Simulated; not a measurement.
# ZnF6Sn, r2SCAN: a self-consistent calculation at fixed positions

Program: an electronic-structure code (development build), plane waves with its own PAW datasets. The cell is disordered. It was generated, and needn't be a real material.

## Input

Lengths are in Å, energies in eV and positions fractional. Keys for the starting density, mixing and convergence are left out.

```yaml
crystal:
  lattice:
    - [4.302423, 0.394906, 0.602241]
    - [-0.891121, 4.759333, -0.068978]
    - [-0.690926, 0.737137, 5.813457]
  atoms:
    - { symbol: Zn, position: [0.510897, 0.697627, 0.588033] }
    - { symbol: F, position: [0.004748, 0.355147, 0.665835] }
    - { symbol: F, position: [0.903472, 0.548034, 0.305061] }
    - { symbol: F, position: [0.17475, 0.988879, 0.813682] }
    - { symbol: F, position: [0.900929, 0.62294, 0.920396] }
    - { symbol: F, position: [0.799902, 0.93411, 0.142182] }
    - { symbol: F, position: [0.042311, 0.9961, 0.476568] }
    - { symbol: Sn, position: [0.379943, 0.325036, 0.120839] }
kpoints:
  mp_grid: { grid: [4, 4, 3], shift: [0.0, 0.5, 0.0] }
magnetization:
  spin_polarized: false
scf:
  occupations: { method: fermi_dirac }
  lower_state_search: "off"
hamiltonian:
  pseudopotentials: { kind: paw }
  xc: r2scan
basis:
  ecutwfc: 500
```

## Result

- Free energy: -14210.4762 eV per cell, -1776.3095 eV per atom (its zero depends on the PAW datasets)
- Energy extrapolated to zero smearing: -14210.3379 eV per cell
- Valence electrons: 68
- k-points at the start of the run: 24
- Spin: not polarised

Electrons near each atom are the smooth valence density's integral over a sphere (radii in Å: Zn 1.40, F 0.96, Sn 1.40). The spheres may overlap, only waves up to 11 Å⁻¹ are summed, and the values aren't ionic charges.

| Atom | Electrons |
|---|---|
| Zn 1 | 10.30 |
| F 2 | 6.49 |
| F 3 | 6.57 |
| F 4 | 6.53 |
| F 5 | 6.53 |
| F 6 | 6.54 |
| F 7 | 6.54 |
| Sn 8 | 11.63 |

Long-wave Fourier components of the smooth valence density, as the integral over the cell of the density times exp(-iG·r), in electrons:

| h k l | d, Å | Re | Im |
|---|---|---|---|
| 0 0 1 | 5.844 | -0.10 | 0.16 |
| 0 1 0 | 4.777 | -3.93 | 4.39 |
| 1 0 0 | 4.338 | 10.5 | -0.42 |
| 0 1 1 | 3.969 | -5.91 | -4.66 |
| 1 0 1 | 3.561 | 4.90 | 2.84 |
| 0 1 -1 | 3.478 | 4.18 | -7.94 |
| 1 0 -1 | 3.411 | -7.17 | -2.73 |
| 1 -1 0 | 3.384 | 15.2 | -3.14 |
| 1 1 0 | 3.064 | -6.68 | -5.88 |
| 1 -1 -1 | 3.008 | 6.19 | -6.46 |
| 0 0 2 | 2.922 | 0.45 | -11.7 |
| 1 -1 1 | 2.855 | -0.98 | -16.4 |
| 1 1 1 | 2.855 | 10.1 | 22.1 |
| 0 1 2 | 2.656 | -3.20 | 7.84 |

This state isn't known to be the ground state.
